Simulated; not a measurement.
# PbAu2, PBE: a self-consistent calculation at fixed positions

Program: an electronic-structure code (development build), plane waves with its own PAW datasets. The cell is a known structure type with other elements put in, at an estimated volume. It was generated, and needn't be a real material.

## Input

Lengths are in Å, energies in eV and positions fractional. Keys for the starting density, mixing and convergence are left out.

```yaml
crystal:
  lattice:
    - [0.0, 3.477682, 3.477682]
    - [3.477682, 0.0, 3.477682]
    - [3.477682, 3.477682, 0.0]
  atoms:
    - { symbol: Pb, position: [0.0, 0.0, 0.0] }
    - { symbol: Au, position: [0.25, 0.25, 0.25] }
    - { symbol: Au, position: [0.75, 0.75, 0.75] }
kpoints:
  mp_grid: { grid: [5, 5, 5], shift: [0.0, 0.0, 0.0] }
magnetization:
  spin_polarized: false
scf:
  occupations: { method: methfessel_paxton, width: 0.0234 }
  lower_state_search: "off"
hamiltonian:
  pseudopotentials: { kind: paw }
  xc: pbe
basis:
  ecutwfc: 420
```

## Result

- Free energy: -38204.4795 eV per cell, -12734.8265 eV per atom (its zero depends on the PAW datasets)
- Energy extrapolated to zero smearing: -38204.4794 eV per cell
- Valence electrons: 52
- k-points at the start of the run: 10
- Spin: not polarised

Electrons near each atom are the smooth valence density's integral over a sphere (radii in Å: Pb 1.40, Au 1.40). The spheres may overlap, only waves up to 11 Å⁻¹ are summed, and the values aren't ionic charges.

| Atom | Electrons |
|---|---|
| Pb 1 | 11.95 |
| Au 2 | 17.69 |
| Au 3 | 17.69 |

Long-wave Fourier components of the smooth valence density, as its integral over the cell times exp(-iG·r), in electrons:

| h k l | d, Å | Re | Im |
|---|---|---|---|
| 0 1 0 | 4.016 | 9.47 | 0.00 |
| 1 0 0 | 4.016 | 9.47 | 0.00 |
| 1 1 1 | 4.016 | 9.47 | 0.00 |
| 0 0 1 | 4.016 | 9.47 | 0.00 |
| 0 1 1 | 3.478 | -17.7 | 0.00 |
| 1 0 1 | 3.478 | -17.7 | 0.00 |
| 1 1 0 | 3.478 | -17.7 | 0.00 |
| 1 -1 0 | 2.459 | 25.0 | 0.00 |
| 0 1 -1 | 2.459 | 25.0 | 0.00 |
| 1 0 -1 | 2.459 | 25.0 | 0.00 |
| 1 1 2 | 2.459 | 25.0 | 0.00 |
| 1 2 1 | 2.459 | 25.0 | 0.00 |
| 2 1 1 | 2.459 | 25.0 | 0.00 |
| 0 1 2 | 2.097 | 4.61 | 0.00 |

This state isn't known to be the ground state.
